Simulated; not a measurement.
# Mn2O6La2, PBE +U: a self-consistent calculation at fixed positions

Program: an electronic-structure code (development build), plane waves with its own PAW datasets. The cell is a known structure type with other elements put in, at an estimated volume. It was generated, and needn't be a real material.

## Input

Lengths are in Å, energies in eV and positions fractional. Keys for the starting density, mixing and convergence are left out.

```yaml
crystal:
  lattice:
    - [0.0, 4.03305759, 4.03305759]
    - [4.03305759, 0.0, 4.03305759]
    - [4.03305759, 4.03305759, 0.0]
  atoms:
    - { symbol: Mn, position: [0.0, 0.0, 0.0], spin: 4.0 }
    - { symbol: Mn, position: [0.5, 0.5, 0.5], spin: -4.0 }
    - { symbol: O, position: [0.75, 0.25, 0.25] }
    - { symbol: O, position: [0.25, 0.75, 0.75] }
    - { symbol: O, position: [0.25, 0.75, 0.25] }
    - { symbol: O, position: [0.75, 0.25, 0.75] }
    - { symbol: O, position: [0.25, 0.25, 0.75] }
    - { symbol: O, position: [0.75, 0.75, 0.25] }
    - { symbol: La, position: [0.25, 0.25, 0.25] }
    - { symbol: La, position: [0.75, 0.75, 0.75] }
kpoints:
  mp_grid: { grid: [4, 4, 4], shift: [0.0, 0.0, 0.0] }
magnetization:
  spin_polarized: true
scf:
  occupations: { method: fermi_dirac }
hamiltonian:
  pseudopotentials: { kind: paw }
  xc: pbe
  hubbard:
    projectors: all-electron-ortho-atomic
    sites: [{ species: Mn, l: d, u_eff: 6.76 }]
basis:
  ecutwfc: 420
```

## Result

- Free energy: -23707.1764 eV per cell, -2370.7176 eV per atom (its zero depends on the PAW datasets)
- Energy extrapolated to zero smearing: -23707.1481 eV per cell
- Valence electrons: 88
- k-points at the start of the run: 36 (the crystal's symmetry wasn't imposed)
- Spin: collinear
- Total spin moment of the cell: about -8.0 μB

Electrons near each atom are the smooth valence density's integral over a sphere (radii in Å: Mn 1.40, O 0.95, La 1.40). The spheres may overlap, only waves up to 11 Å⁻¹ are summed, and the values aren't ionic charges. The spin moments are the program's own, from other spheres that don't overlap.

| Atom | Electrons | Spin moment, μB |
|---|---|---|
| Mn 1 | 14.87 | -3.74 |
| Mn 2 | 14.87 | -3.74 |
| O 3 | 5.66 | 0.11 |
| O 4 | 5.66 | 0.11 |
| O 5 | 5.66 | 0.11 |
| O 6 | 5.66 | 0.11 |
| O 7 | 5.66 | 0.11 |
| O 8 | 5.66 | 0.11 |
| La 9 | 8.00 | -0.02 |
| La 10 | 8.00 | -0.02 |

Long-wave Fourier components of the smooth valence density, as its integral over the cell times exp(-iG·r), in electrons:

| h k l | d, Å | Re | Im |
|---|---|---|---|
| 0 1 1 | 4.033 | 22.2 | 0.00 |
| 1 0 1 | 4.033 | 22.2 | 0.00 |
| 1 1 0 | 4.033 | 22.2 | 0.00 |
| 0 1 -1 | 2.852 | 18.4 | 0.00 |
| 1 0 -1 | 2.852 | 18.4 | 0.00 |
| 1 1 2 | 2.852 | 18.4 | 0.00 |
| 1 2 1 | 2.852 | 18.4 | 0.00 |
| 1 -1 0 | 2.852 | 18.4 | 0.00 |
| 2 1 1 | 2.852 | 18.4 | 0.00 |
| 0 0 2 | 2.329 | -9.34 | 0.00 |
| 0 2 0 | 2.329 | -9.34 | 0.00 |
| 2 0 0 | 2.329 | -9.34 | 0.00 |
| 2 2 2 | 2.329 | -9.34 | 0.00 |
| 0 2 2 | 2.017 | 36.3 | 0.00 |

This state isn't known to be the ground state.
